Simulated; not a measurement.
# Ca4Au4Pb2, PBE: a self-consistent calculation at fixed positions

Program: an electronic-structure code (development build), plane waves with its own PAW datasets. The cell is a crystal's, with a point defect. It was generated, and needn't be a real material.

## Input

Lengths are in Å, energies in eV and positions fractional. Keys for the starting density, mixing and convergence are left out.

```yaml
crystal:
  lattice:
    - [7.806353, -0.18851, -0.049976]
    - [-0.18851, 7.988827, -0.069244]
    - [-0.023784, -0.032954, 3.745348]
  atoms:
    - { symbol: Ca, position: [0.199908, 0.6852, 0.538609] }
    - { symbol: Ca, position: [0.339616, 0.172079, 0.494409] }
    - { symbol: Au, position: [0.827913, 0.324152, 0.520276] }
    - { symbol: Ca, position: [0.668663, 0.824016, 0.551361] }
    - { symbol: Au, position: [0.623146, 0.11293, 0.032129] }
    - { symbol: Au, position: [0.866425, 0.642628, 0.982035] }
    - { symbol: Ca, position: [0.393475, 0.893749, 0.974321] }
    - { symbol: Au, position: [0.135664, 0.367273, 0.959408] }
    - { symbol: Pb, position: [0.0006, 0.996953, 0.011292] }
    - { symbol: Pb, position: [0.493239, 0.499007, 0.979132] }
kpoints:
  mp_grid: { grid: [3, 3, 5], shift: [0.5, 0.5, 0.5] }
magnetization:
  spin_polarized: false
scf:
  occupations: { method: fermi_dirac, width: 0.0244 }
  lower_state_search: "off"
hamiltonian:
  pseudopotentials: { kind: paw }
  xc: pbe
basis:
  ecutwfc: 420
```

## Result

- Free energy: -83678.1321 eV per cell, -8367.8132 eV per atom (its zero depends on the PAW datasets)
- Energy extrapolated to zero smearing: -83678.1278 eV per cell
- Valence electrons: 144
- k-points at the start of the run: 23
- Spin: not polarised

Electrons near each atom are the smooth valence density's integral over a sphere (radii in Å: Ca 1.40, Au 1.40, Pb 1.40). The spheres may overlap, only waves up to 11 Å⁻¹ are summed, and the values aren't ionic charges.

| Atom | Electrons |
|---|---|
| Ca 1 | 8.55 |
| Ca 2 | 8.61 |
| Au 3 | 17.67 |
| Ca 4 | 8.65 |
| Au 5 | 17.96 |
| Au 6 | 17.82 |
| Ca 7 | 9.00 |
| Au 8 | 17.82 |
| Pb 9 | 12.04 |
| Pb 10 | 12.06 |

Long-wave Fourier components of the smooth valence density, as its integral over the cell times exp(-iG·r), in electrons:

| h k l | d, Å | Re | Im |
|---|---|---|---|
| 0 1 0 | 7.981 | -5.68 | -12.5 |
| 1 0 0 | 7.799 | 5.65 | 13.3 |
| 1 -1 0 | 5.717 | -13.1 | 2.12 |
| 1 1 0 | 5.449 | -13.9 | 2.54 |
| 0 2 0 | 3.990 | -2.78 | -0.31 |
| 2 0 0 | 3.900 | -2.47 | 1.40 |
| 0 0 1 | 3.745 | 32.3 | 9.12 |
| 1 -2 0 | 3.624 | -17.1 | -13.3 |
| 2 -1 0 | 3.572 | 15.8 | -11.2 |
| 1 2 0 | 3.486 | 3.10 | 4.41 |
| 2 1 0 | 3.439 | -3.14 | -6.18 |
| 0 1 -1 | 3.414 | 3.50 | 9.26 |
| 1 0 -1 | 3.393 | -0.63 | -3.67 |
| 0 1 1 | 3.367 | -2.18 | -3.90 |

This state isn't known to be the ground state.
